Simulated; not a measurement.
# Mo2Se4Ag2, r2SCAN with spin-orbit coupling: a self-consistent calculation at fixed positions

Program: an electronic-structure code (development build), plane waves with its own PAW datasets. The cell is a known structure type with other elements put in, at an estimated volume. It was generated, and needn't be a real material.

## Input

Lengths are in Å, energies in eV and positions fractional. Keys for the starting density, mixing and convergence are left out.

```yaml
crystal:
  lattice:
    - [1.828259, 3.166644, 0.0]
    - [-3.65652, 4.222192, 7.157542]
    - [1.828259, 1.055548, 7.157542]
  atoms:
    - { symbol: Mo, position: [0.0, 0.0, 0.0], spin: 2, spin_axis: [0.245, 0.14145, 0.95915] }
    - { symbol: Mo, position: [0.5, 0.5, 0.5], spin: -2, spin_axis: [0.245, 0.14145, 0.95915] }
    - { symbol: Se, position: [0.405, 0.865, 0.325] }
    - { symbol: Se, position: [0.905, 0.365, 0.825] }
    - { symbol: Se, position: [0.089, 0.637, 0.185] }
    - { symbol: Se, position: [0.589, 0.137, 0.685] }
    - { symbol: Ag, position: [0.2675, 0.5775, 0.8875] }
    - { symbol: Ag, position: [0.7675, 0.0775, 0.3875] }
kpoints:
  mp_grid: { grid: [5, 3, 4], shift: [0.5, 0.5, 0.5] }
magnetization:
  noncollinear: true
  spin_orbit: true
scf:
  occupations: { method: fermi_dirac }
hamiltonian:
  pseudopotentials: { kind: paw_fr }
  xc: r2scan
basis:
  ecutwfc: 500
```

## Result

- Free energy: -47016.6615 eV per cell, -5877.0827 eV per atom (its zero depends on the PAW datasets)
- Energy extrapolated to zero smearing: -47016.6537 eV per cell
- Valence electrons: 130
- k-points at the start of the run: 30
- Spin: spinor wavefunctions
- Total spin moment of the cell: about (0.0, 0.0, 0.0) μB

Electrons near each atom are the smooth valence density's integral over a sphere (radii in Å: Mo 1.40, Se 1.40, Ag 1.40). The spheres may overlap, only waves up to 11 Å⁻¹ are summed, and the values aren't ionic charges. The spin moments are the program's own, under a smooth weight round each atom that overlaps its neighbours', so an atom can show some of a neighbour's spin and they needn't add up to the total.

| Atom | Electrons | Spin moment (x, y, z), μB |
|---|---|---|
| Mo 1 | 12.87 | 0.40, 0.23, 1.55 |
| Mo 2 | 12.87 | -0.40, -0.23, -1.55 |
| Se 3 | 15.37 | 0.01, 0.01, 0.03 |
| Se 4 | 15.37 | -0.01, -0.01, -0.03 |
| Se 5 | 15.43 | -0.01, -0.01, -0.04 |
| Se 6 | 15.43 | 0.01, 0.01, 0.04 |
| Ag 7 | 17.94 | 0.00, 0.00, -0.01 |
| Ag 8 | 17.94 | 0.00, 0.00, 0.01 |

Long-wave Fourier components of the smooth valence density, as its integral over the cell times exp(-iG·r), in electrons:

| h k l | d, Å | Re | Im |
|---|---|---|---|
| 0 1 1 | 7.157 | 14.4 | -8.49 |
| 0 2 2 | 3.579 | 11.1 | 14.4 |
| 1 1 0 | 3.133 | 24.6 | 21.5 |
| 0 2 0 | 3.133 | 24.7 | -21.5 |
| 1 0 1 | 3.133 | 24.6 | -21.5 |
| 1 2 1 | 3.037 | -36.1 | -22.6 |
| 0 1 -1 | 3.037 | -36.1 | 22.6 |
| 1 -1 0 | 3.037 | -36.1 | 22.6 |
| 1 0 -1 | 2.728 | 31.5 | -14.4 |
| 0 3 1 | 2.728 | 31.5 | 14.4 |
| 1 1 2 | 2.728 | 31.5 | 14.4 |
| 1 3 2 | 2.549 | -8.46 | 23.5 |
| 0 0 2 | 2.549 | -8.40 | 23.5 |
| 1 -2 -1 | 2.549 | -8.46 | -23.5 |

This state isn't known to be the ground state.
